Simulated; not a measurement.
# Se8Ag4In4, r2SCAN: a self-consistent calculation at fixed positions

Program: an electronic-structure code (development build), plane waves with its own PAW datasets. The cell is a slab in vacuum. It was generated, and needn't be a real material.

## Input

Lengths are in Å, energies in eV and positions fractional. Keys for the starting density, mixing and convergence are left out.

```yaml
crystal:
  lattice:
    - [6.155941, 0.0, 0.0]
    - [-0.037917, -5.874187, 0.0]
    - [0.0, 0.0, 22.681032]
  atoms:
    - { symbol: Se, position: [0.67846, 0.691226, 0.158499] }
    - { symbol: Se, position: [0.147561, 0.193099, 0.404718] }
    - { symbol: Se, position: [0.18809, 0.677604, 0.031929] }
    - { symbol: Se, position: [0.646233, 0.178875, 0.281561] }
    - { symbol: Se, position: [0.156996, 0.191477, 0.154851] }
    - { symbol: Se, position: [0.621554, 0.693126, 0.404112] }
    - { symbol: Se, position: [0.669677, 0.18486, 0.031714] }
    - { symbol: Se, position: [0.16153, 0.704542, 0.279266] }
    - { symbol: Ag, position: [0.411018, 0.447175, 0.216854] }
    - { symbol: Ag, position: [0.86703, 0.954019, 0.464745] }
    - { symbol: Ag, position: [0.434687, 0.947023, 0.092631] }
    - { symbol: Ag, position: [0.900539, 0.445037, 0.343436] }
    - { symbol: In, position: [0.922314, 0.944857, 0.220423] }
    - { symbol: In, position: [0.38288, 0.440818, 0.464775] }
    - { symbol: In, position: [0.928615, 0.440381, 0.092799] }
    - { symbol: In, position: [0.402363, 0.936592, 0.342012] }
kpoints:
  mp_grid: { grid: [3, 3, 1], shift: [0.0, 0.5, 0.0] }
magnetization:
  spin_polarized: false
scf:
  occupations: { method: methfessel_paxton, width: 0.0172 }
  lower_state_search: "off"
hamiltonian:
  pseudopotentials: { kind: paw }
  xc: r2scan
basis:
  ecutwfc: 500
```

## Result

- Free energy: -96690.1427 eV per cell, -6043.1339 eV per atom (its zero depends on the PAW datasets)
- Energy extrapolated to zero smearing: -96690.1425 eV per cell
- Valence electrons: 256
- k-points at the start of the run: 5
- Spin: not polarised

Electrons near each atom are the smooth valence density's integral over a sphere (radii in Å: Se 1.40, Ag 1.40, In 1.40). The spheres may overlap, only waves up to 11 Å⁻¹ are summed, and the values aren't ionic charges.

| Atom | Electrons |
|---|---|
| Se 1 | 15.16 |
| Se 2 | 15.23 |
| Se 3 | 14.88 |
| Se 4 | 15.20 |
| Se 5 | 15.20 |
| Se 6 | 15.27 |
| Se 7 | 14.91 |
| Se 8 | 15.26 |
| Ag 9 | 18.16 |
| Ag 10 | 17.93 |
| Ag 11 | 18.14 |
| Ag 12 | 18.12 |
| In 13 | 11.61 |
| In 14 | 11.51 |
| In 15 | 11.58 |
| In 16 | 11.67 |

Long-wave Fourier components of the smooth valence density, as its integral over the cell times exp(-iG·r), in electrons:

| h k l | d, Å | Re | Im |
|---|---|---|---|
| 0 0 1 | 22.681 | 0.97 | -164 |
| 0 0 2 | 11.341 | -1.47 | 1.16 |
| 0 0 3 | 7.560 | 2.60 | -54.3 |
| 1 0 0 | 6.156 | -5.18 | 0.74 |
| 1 0 1 | 5.941 | -11.8 | -4.65 |
| 1 0 -1 | 5.941 | -8.76 | -12.8 |
| 0 1 0 | 5.874 | 1.63 | -0.44 |
| 0 1 1 | 5.687 | -0.90 | 4.39 |
| 0 1 -1 | 5.687 | 0.96 | -3.51 |
| 0 0 4 | 5.670 | -1.92 | 0.57 |
| 1 0 2 | 5.410 | -5.82 | 14.6 |
| 1 0 -2 | 5.410 | 9.19 | -5.52 |
| 0 1 2 | 5.216 | 13.7 | -2.62 |
| 0 1 -2 | 5.216 | 11.2 | 5.95 |

This state isn't known to be the ground state.
